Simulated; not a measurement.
# Cr2Se2, LDA: a self-consistent calculation at fixed positions

Program: an electronic-structure code (development build), plane waves with its own PAW datasets. The cell is a known structure type with other elements put in, at an estimated volume. It was generated, and needn't be a real material.

## Input

Lengths are in Å, energies in eV and positions fractional. Keys for the starting density, mixing and convergence are left out.

```yaml
crystal:
  lattice:
    - [1.97550367, 3.42167233, 0.0]
    - [-1.97550367, 3.42167233, 0.0]
    - [0.0, 0.0, 6.44808677]
  atoms:
    - { symbol: Cr, position: [0.66667, 0.66666, 0.0], spin: 3, spin_axis: [0.22361, 0.3873, 0.89443] }
    - { symbol: Cr, position: [0.33334, 0.33333, 0.5], spin: 3, spin_axis: [0.22361, 0.3873, -0.89443] }
    - { symbol: Se, position: [0.66667, 0.66666, 0.375] }
    - { symbol: Se, position: [0.33334, 0.33333, 0.875] }
kpoints:
  mp_grid: { grid: [5, 5, 3], shift: [0.0, 0.0, 0.0] }
magnetization:
  noncollinear: true
  spin_orbit: false
scf:
  occupations: { method: fermi_dirac, width: 0.1347 }
hamiltonian:
  pseudopotentials: { kind: paw }
  xc: lda
basis:
  ecutwfc: 420
```

## Result

- Free energy: -17412.0598 eV per cell, -4353.0149 eV per atom (its zero depends on the PAW datasets)
- Energy extrapolated to zero smearing: -17411.9666 eV per cell
- Valence electrons: 60
- k-points at the start of the run: 10
- Spin: spinor wavefunctions
- Total spin moment of the cell: about (2.5, 4.3, 0.0) μB

Electrons near each atom are the smooth valence density's integral over a sphere (radii in Å: Cr 1.40, Se 1.40). The spheres may overlap, only waves up to 11 Å⁻¹ are summed, and the values aren't ionic charges. The spin moments are the program's own, under a smooth weight round each atom that overlaps its neighbours', so an atom can show some of a neighbour's spin and they needn't add up to the total.

| Atom | Electrons | Spin moment (x, y, z), μB |
|---|---|---|
| Cr 1 | 13.31 | 1.02, 1.77, 2.21 |
| Cr 2 | 13.31 | 1.02, 1.77, -2.21 |
| Se 3 | 15.29 | 0.03, 0.04, -0.02 |
| Se 4 | 15.29 | 0.03, 0.04, 0.02 |

Long-wave Fourier components of the smooth valence density, as the integral over the cell of the density times exp(-iG·r), in electrons:

| h k l | d, Å | Re | Im |
|---|---|---|---|
| 1 1 0 | 3.422 | -21.9 | 0.00 |
| 0 1 0 | 3.422 | -21.9 | 0.00 |
| 1 0 0 | 3.422 | -21.9 | 0.00 |
| 0 0 2 | 3.224 | 19.6 | 22.8 |
| 1 1 1 | 3.022 | -13.4 | -2.90 |
| 1 1 -1 | 3.022 | 13.4 | -2.90 |
| 0 1 1 | 3.022 | 13.4 | 2.90 |
| 0 1 -1 | 3.022 | -13.4 | 2.90 |
| 1 0 1 | 3.022 | 13.4 | 2.90 |
| 1 0 -1 | 3.022 | -13.4 | 2.90 |
| 1 1 2 | 2.346 | -7.83 | -9.03 |
| 1 1 -2 | 2.346 | -7.83 | 9.03 |
| 0 1 2 | 2.346 | -7.83 | -9.03 |
| 0 1 -2 | 2.346 | -7.83 | 9.03 |

This state isn't known to be the ground state.
